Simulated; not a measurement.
# Ag2Bi4O8, PBE: a self-consistent calculation at fixed positions

Program: an electronic-structure code (development build), plane waves with its own PAW datasets. The cell is a known structure type with other elements put in, at an estimated volume. It was generated, and needn't be a real material.

## Input

Lengths are in Å, energies in eV and positions fractional. Keys for the starting density, mixing and convergence are left out.

```yaml
crystal:
  lattice:
    - [0.0, 0.0, 6.020009]
    - [4.393064, -4.393064, 3.010005]
    - [4.393064, 4.393064, -3.010005]
  atoms:
    - { symbol: Ag, position: [0.1763, 0.0, 0.0] }
    - { symbol: Ag, position: [0.671, 0.0, 0.0] }
    - { symbol: Bi, position: [0.3316, 0.8367, 0.4999] }
    - { symbol: Bi, position: [0.1683, 0.5001, 0.8367] }
    - { symbol: Bi, position: [0.6684, 0.1633, 0.5001] }
    - { symbol: Bi, position: [0.8317, 0.4999, 0.1633] }
    - { symbol: O, position: [0.857, 0.895, 0.301] }
    - { symbol: O, position: [0.752, 0.699, 0.895] }
    - { symbol: O, position: [0.451, 0.105, 0.699] }
    - { symbol: O, position: [0.556, 0.301, 0.105] }
    - { symbol: O, position: [0.262, 0.101, 0.303] }
    - { symbol: O, position: [0.363, 0.697, 0.101] }
    - { symbol: O, position: [0.06, 0.899, 0.697] }
    - { symbol: O, position: [0.959, 0.303, 0.899] }
kpoints:
  mp_grid: { grid: [4, 3, 3], shift: [0.5, 0.0, 0.0] }
magnetization:
  spin_polarized: false
scf:
  occupations: { method: fermi_dirac }
  lower_state_search: "off"
hamiltonian:
  pseudopotentials: { kind: paw }
  xc: pbe
basis:
  ecutwfc: 420
```

## Result

- Free energy: -69296.1451 eV per cell, -4949.7246 eV per atom (its zero depends on the PAW datasets)
- Energy extrapolated to zero smearing: -69296.0866 eV per cell
- Valence electrons: 146
- k-points at the start of the run: 18
- Spin: not polarised

Electrons near each atom are the smooth valence density's integral over a sphere (radii in Å: Ag 1.40, Bi 1.40, O 0.95). The spheres may overlap, only waves up to 11 Å⁻¹ are summed, and the values aren't ionic charges.

| Atom | Electrons |
|---|---|
| Ag 1 | 18.69 |
| Ag 2 | 18.71 |
| Bi 3 | 12.61 |
| Bi 4 | 12.61 |
| Bi 5 | 12.61 |
| Bi 6 | 12.61 |
| O 7 | 5.61 |
| O 8 | 5.61 |
| O 9 | 5.61 |
| O 10 | 5.61 |
| O 11 | 5.61 |
| O 12 | 5.61 |
| O 13 | 5.61 |
| O 14 | 5.61 |

Long-wave Fourier components of the smooth valence density, as its integral over the cell times exp(-iG·r), in electrons:

| h k l | d, Å | Re | Im |
|---|---|---|---|
| 0 1 0 | 6.213 | 32.9 | 0.00 |
| 0 0 1 | 6.213 | 32.9 | 0.00 |
| 1 0 0 | 4.966 | -0.94 | -0.50 |
| 1 0 -1 | 4.966 | -0.94 | -0.50 |
| 1 1 0 | 4.966 | -0.94 | -0.50 |
| 1 1 -1 | 4.966 | -0.94 | -0.50 |
| 0 1 1 | 4.393 | -2.03 | 0.00 |
| 0 1 -1 | 4.393 | -2.03 | 0.00 |
| 1 1 1 | 3.290 | -19.7 | -9.35 |
| 1 2 0 | 3.290 | 19.3 | 9.11 |
| 1 -1 -1 | 3.290 | 19.3 | 9.11 |
| 1 2 -1 | 3.290 | -19.7 | -9.35 |
| 1 -1 0 | 3.290 | -19.7 | -9.35 |
| 1 0 1 | 3.290 | 19.3 | 9.11 |

This state isn't known to be the ground state.
